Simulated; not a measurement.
# B4Ce2C4, r2SCAN +U: a self-consistent calculation at fixed positions

Program: an electronic-structure code (development build), plane waves with its own PAW datasets. The cell is strained, with displaced atoms. It was generated, and needn't be a real material.

## Input

Lengths are in Å, energies in eV and positions fractional. Keys for the starting density, mixing and convergence are left out.

```yaml
crystal:
  lattice:
    - [5.251131, 0.040602, -0.019612]
    - [0.040602, 5.291463, 0.032285]
    - [-0.014044, 0.023119, 3.810983]
  atoms:
    - { symbol: B, position: [0.356682, 0.862706, 0.487619] }
    - { symbol: B, position: [0.142113, 0.362701, 0.503109] }
    - { symbol: B, position: [0.636297, 0.14132, 0.50306] }
    - { symbol: B, position: [0.867702, 0.638697, 0.500823] }
    - { symbol: Ce, position: [0.007362, 0.996645, 0.006663] }
    - { symbol: Ce, position: [0.504276, 0.497886, 0.012236] }
    - { symbol: C, position: [0.160199, 0.659625, 0.505709] }
    - { symbol: C, position: [0.338641, 0.161837, 0.49706] }
    - { symbol: C, position: [0.838629, 0.33855, 0.491491] }
    - { symbol: C, position: [0.658658, 0.839311, 0.498656] }
kpoints:
  mp_grid: { grid: [4, 4, 5], shift: [0.5, 0.0, 0.5] }
magnetization:
  spin_polarized: false
scf:
  occupations: { method: fermi_dirac }
hamiltonian:
  pseudopotentials: { kind: paw }
  xc: r2scan
  hubbard:
    projectors: all-electron-ortho-atomic
    sites: [{ species: C, l: p, u_eff: 7.72 }]
basis:
  ecutwfc: 500
```

## Result

- Free energy: -14794.3594 eV per cell, -1479.4359 eV per atom (its zero depends on the PAW datasets)
- Energy extrapolated to zero smearing: -14794.2093 eV per cell
- Valence electrons: 52
- k-points at the start of the run: 40
- Spin: not polarised

Electrons near each atom are the smooth valence density's integral over a sphere (radii in Å: B 1.15, Ce 1.40, C 1.06). The spheres may overlap, only waves up to 11 Å⁻¹ are summed, and the values aren't ionic charges.

| Atom | Electrons |
|---|---|
| B 1 | 3.94 |
| B 2 | 3.98 |
| B 3 | 3.94 |
| B 4 | 3.97 |
| Ce 5 | 9.41 |
| Ce 6 | 9.41 |
| C 7 | 4.49 |
| C 8 | 4.49 |
| C 9 | 4.42 |
| C 10 | 4.39 |

Eigenvalues of the Hubbard occupation matrices (for one spin):

- C 7 2p: 0.55 0.58 0.60
- C 8 2p: 0.55 0.58 0.59
- C 9 2p: 0.55 0.57 0.60
- C 10 2p: 0.54 0.57 0.60

Long-wave Fourier components of the smooth valence density, as its integral over the cell times exp(-iG·r), in electrons:

| h k l | d, Å | Re | Im |
|---|---|---|---|
| 0 1 0 | 5.291 | -0.05 | 0.01 |
| 1 0 0 | 5.251 | 0.01 | -0.34 |
| 0 0 1 | 3.811 | -6.51 | -0.98 |
| 1 1 0 | 3.756 | 6.30 | -0.12 |
| 1 -1 0 | 3.698 | 6.01 | -0.77 |
| 0 1 1 | 3.110 | -0.03 | 0.16 |
| 1 0 -1 | 3.095 | -0.09 | -0.24 |
| 0 1 -1 | 3.074 | 0.14 | 0.01 |
| 1 0 1 | 3.073 | 0.06 | 0.28 |
| 1 1 1 | 2.679 | 11.3 | -0.67 |
| 1 -1 -1 | 2.673 | 11.6 | 0.03 |
| 1 1 -1 | 2.671 | 11.8 | 0.20 |
| 0 2 0 | 2.645 | 2.37 | 0.24 |
| 1 -1 1 | 2.636 | 11.2 | -0.64 |

This state isn't known to be the ground state.
